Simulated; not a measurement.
# YB2Ru3, HSE06: a self-consistent calculation at fixed positions

Program: an electronic-structure code (development build), plane waves with its own PAW datasets. The cell matches entry 1510826 of the Crystallography Open Database, at 0.980 times its volume per atom.

## Input

Lengths are in Å, energies in eV and positions fractional. Keys for the starting density, mixing and convergence are left out.

```yaml
crystal:
  lattice:
    - [5.443681, 0.0, 0.0]
    - [-2.721841, 4.714371, 0.0]
    - [0.0, 0.0, 3.007383]
  atoms:
    - { symbol: "Y", position: [0.0, 0.0, 0.0] }
    - { symbol: B, position: [0.3333, 0.6667, 0.0] }
    - { symbol: B, position: [0.6666, 0.3333, 0.0] }
    - { symbol: Ru, position: [0.5, 0.0, 0.5] }
    - { symbol: Ru, position: [0.5, 0.5, 0.5] }
    - { symbol: Ru, position: [0.0, 0.5, 0.5] }
kpoints:
  mp_grid: { grid: [2, 2, 4], shift: [0, 0, 0] }
magnetization:
  spin_polarized: false
scf:
  occupations: { method: gaussian, width: 0.0509 }
hamiltonian:
  pseudopotentials: { kind: paw }
  xc: hse06
basis:
  ecutwfc: 420
```

## Result

The hybrid ran on the mesh above. Its free energy and density were then corrected to a 4×4×6 mesh, by adding the change that a PBE run showed between the two meshes.

- Free energy: -21807.5645 eV per cell, -3634.5941 eV per atom (its zero depends on the PAW datasets)
- Valence electrons: 65
- k-points at the start of the run: 9
- Spin: not polarised

Electrons near each atom are the smooth valence density's integral over a sphere (radii in Å: Y 1.40, B 1.15, Ru 1.40). The spheres may overlap, only waves up to 11 Å⁻¹ are summed, and the values aren't ionic charges.

| Atom | Electrons |
|---|---|
| Y 1 | 8.93 |
| B 2 | 3.21 |
| B 3 | 3.21 |
| Ru 4 | 15.62 |
| Ru 5 | 15.61 |
| Ru 6 | 15.61 |

Long-wave Fourier components of the smooth valence density, as its integral over the cell times exp(-iG·r), in electrons:

| h k l | d, Å | Re | Im |
|---|---|---|---|
| 0 1 0 | 4.714 | -7.30 | 0.00 |
| 1 0 0 | 4.714 | -7.30 | 0.00 |
| 1 -1 0 | 4.714 | -7.30 | 0.00 |
| 0 0 1 | 3.007 | -21.1 | 0.00 |
| 1 -2 0 | 2.722 | -2.06 | 0.00 |
| 1 1 0 | 2.722 | -2.06 | 0.00 |
| 2 -1 0 | 2.722 | -2.02 | 0.00 |
| 0 1 1 | 2.535 | 11.3 | 0.00 |
| 0 1 -1 | 2.535 | 11.3 | 0.00 |
| 1 0 1 | 2.535 | 11.3 | 0.00 |
| 1 0 -1 | 2.535 | 11.3 | 0.00 |
| 1 -1 1 | 2.535 | 11.3 | 0.00 |
| 1 -1 -1 | 2.535 | 11.3 | 0.00 |
| 0 2 0 | 2.357 | 24.8 | 0.00 |

This state isn't known to be the ground state.
